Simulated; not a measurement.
# Pb2Ti2O6, r2SCAN +U: a self-consistent calculation at fixed positions

Program: an electronic-structure code (development build), plane waves with its own PAW datasets. The cell matches entry 2107528 of the Crystallography Open Database, at 0.987 times its volume per atom.

## Input

Lengths are in Å, energies in eV and positions fractional. Keys for the starting density, mixing and convergence are left out.

```yaml
crystal:
  lattice:
    - [3.9331233, 0.0, 0.0]
    - [0.0, 7.86624659, 0.0]
    - [0.0, 0.0, 3.99863718]
  atoms:
    - { symbol: Pb, position: [0.0, 0.0, 0.0] }
    - { symbol: Pb, position: [0.0, 0.5, 0.0] }
    - { symbol: Ti, position: [0.5, 0.25, 0.523] }
    - { symbol: Ti, position: [0.5, 0.75, 0.523] }
    - { symbol: O, position: [0.5, 0.25, 0.061] }
    - { symbol: O, position: [0.5, 0.75, 0.061] }
    - { symbol: O, position: [0.5, 0.0, 0.563] }
    - { symbol: O, position: [0.5, 0.5, 0.563] }
    - { symbol: O, position: [0.0, 0.25, 0.563] }
    - { symbol: O, position: [0.0, 0.75, 0.563] }
kpoints:
  mp_grid: { grid: [5, 3, 5], shift: [0.0, 0.0, 0.0] }
magnetization:
  spin_polarized: true
scf:
  occupations: { method: fermi_dirac, width: 0.0281 }
hamiltonian:
  pseudopotentials: { kind: paw }
  xc: r2scan
  hubbard:
    projectors: atomic
    sites:
      - { species: Ti, l: d, u_eff: 3.52 }
      - { species: O, l: p, u_eff: 1.95 }
basis:
  ecutwfc: 500
```

## Result

- Free energy: -32261.3969 eV per cell, -3226.1397 eV per atom (its zero depends on the PAW datasets)
- Energy extrapolated to zero smearing: -32261.3969 eV per cell
- Valence electrons: 88
- k-points at the start of the run: 18
- Spin: collinear, with every site's spin moment under 0.01 μB

Electrons near each atom are the smooth valence density's integral over a sphere (radii in Å: Pb 1.40, Ti 1.40, O 0.95). The spheres may overlap, only waves up to 11 Å⁻¹ are summed, and the values aren't ionic charges.

| Atom | Electrons |
|---|---|
| Pb 1 | 11.77 |
| Pb 2 | 11.77 |
| Ti 3 | 11.79 |
| Ti 4 | 11.79 |
| O 5 | 5.77 |
| O 6 | 5.77 |
| O 7 | 5.77 |
| O 8 | 5.77 |
| O 9 | 5.77 |
| O 10 | 5.77 |

Long-wave Fourier components of the smooth valence density, as its integral over the cell times exp(-iG·r), in electrons:

| h k l | d, Å | Re | Im |
|---|---|---|---|
| 0 0 1 | 3.999 | -7.61 | 6.49 |
| 1 0 0 | 3.933 | -8.60 | 0.00 |
| 0 2 0 | 3.933 | -8.60 | 0.00 |
| 1 0 1 | 2.804 | 19.0 | 1.32 |
| 1 0 -1 | 2.804 | 19.0 | -1.32 |
| 0 2 1 | 2.804 | 19.0 | 1.32 |
| 0 2 -1 | 2.804 | 19.0 | -1.32 |
| 1 2 0 | 2.781 | 18.4 | 0.00 |
| 1 -2 0 | 2.781 | 18.4 | 0.00 |
| 1 2 1 | 2.283 | 19.8 | -6.79 |
| 1 2 -1 | 2.283 | 19.8 | 6.79 |
| 1 -2 1 | 2.283 | 19.8 | -6.79 |
| 1 -2 -1 | 2.283 | 19.8 | 6.79 |
| 0 0 2 | 1.999 | 30.7 | -15.8 |

This state isn't known to be the ground state.
